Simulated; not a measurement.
# Na2H2, r2SCAN0: a self-consistent calculation at fixed positions

Program: an electronic-structure code (development build), plane waves with its own PAW datasets. The cell is strained, with displaced atoms. It was generated, and needn't be a real material.

## Input

Lengths are in Å, energies in eV and positions fractional. Keys for the starting density, mixing and convergence are left out.

```yaml
crystal:
  lattice:
    - [-2.501537, -0.002562, 2.496563]
    - [2.47449, -0.009238, 2.469516]
    - [-0.006675, 4.933725, -0.0118]
  atoms:
    - { symbol: Na, position: [0.990653, 0.996048, 0.03432] }
    - { symbol: Na, position: [0.477632, 0.466611, 0.533358] }
    - { symbol: H, position: [0.073122, 0.988875, 0.430691] }
    - { symbol: H, position: [0.536213, 0.511766, 0.995604] }
kpoints:
  mp_grid: { grid: [3, 3, 2], shift: [0, 0, 0] }
magnetization:
  spin_polarized: false
scf:
  occupations: { method: methfessel_paxton, width: 0.2088 }
hamiltonian:
  pseudopotentials: { kind: paw }
  xc: r2scan0
basis:
  ecutwfc: 500
```

## Result

The hybrid ran on the mesh above. Its free energy and density were then corrected to a 5×5×4 mesh, by adding the change that an r2SCAN run showed between the two meshes.

- Free energy: -3009.4741 eV per cell, -752.3685 eV per atom (its zero depends on the PAW datasets)
- Valence electrons: 20
- k-points at the start of the run: 10
- Spin: not polarised

Electrons near each atom are the smooth valence density's integral over a sphere (radii in Å: Na 1.40, H 0.66). The spheres may overlap, only waves up to 11 Å⁻¹ are summed, and the values aren't ionic charges.

| Atom | Electrons |
|---|---|
| Na 1 | 8.29 |
| Na 2 | 8.24 |
| H 3 | 0.64 |
| H 4 | 0.62 |

Long-wave Fourier components of the smooth valence density, as its integral over the cell times exp(-iG·r), in electrons:

| h k l | d, Å | Re | Im |
|---|---|---|---|
| 0 0 1 | 4.934 | 0.08 | -0.48 |
| 1 0 0 | 3.534 | -0.01 | -0.79 |
| 0 1 0 | 3.496 | 0.16 | -1.16 |
| 1 0 -1 | 2.875 | 11.2 | 4.89 |
| 1 0 1 | 2.871 | 11.4 | -1.29 |
| 0 1 -1 | 2.860 | 10.8 | 4.60 |
| 0 1 1 | 2.845 | 11.4 | -1.60 |
| 1 -1 0 | 2.488 | 13.5 | -0.67 |
| 1 1 0 | 2.483 | 13.2 | 2.15 |
| 0 0 2 | 2.467 | 12.3 | -4.47 |
| 1 -1 1 | 2.224 | 0.12 | 0.55 |
| 1 1 -1 | 2.222 | 0.76 | -1.14 |
| 1 -1 -1 | 2.219 | 0.09 | 0.95 |
| 1 1 1 | 2.214 | -0.03 | -1.71 |

This state isn't known to be the ground state.
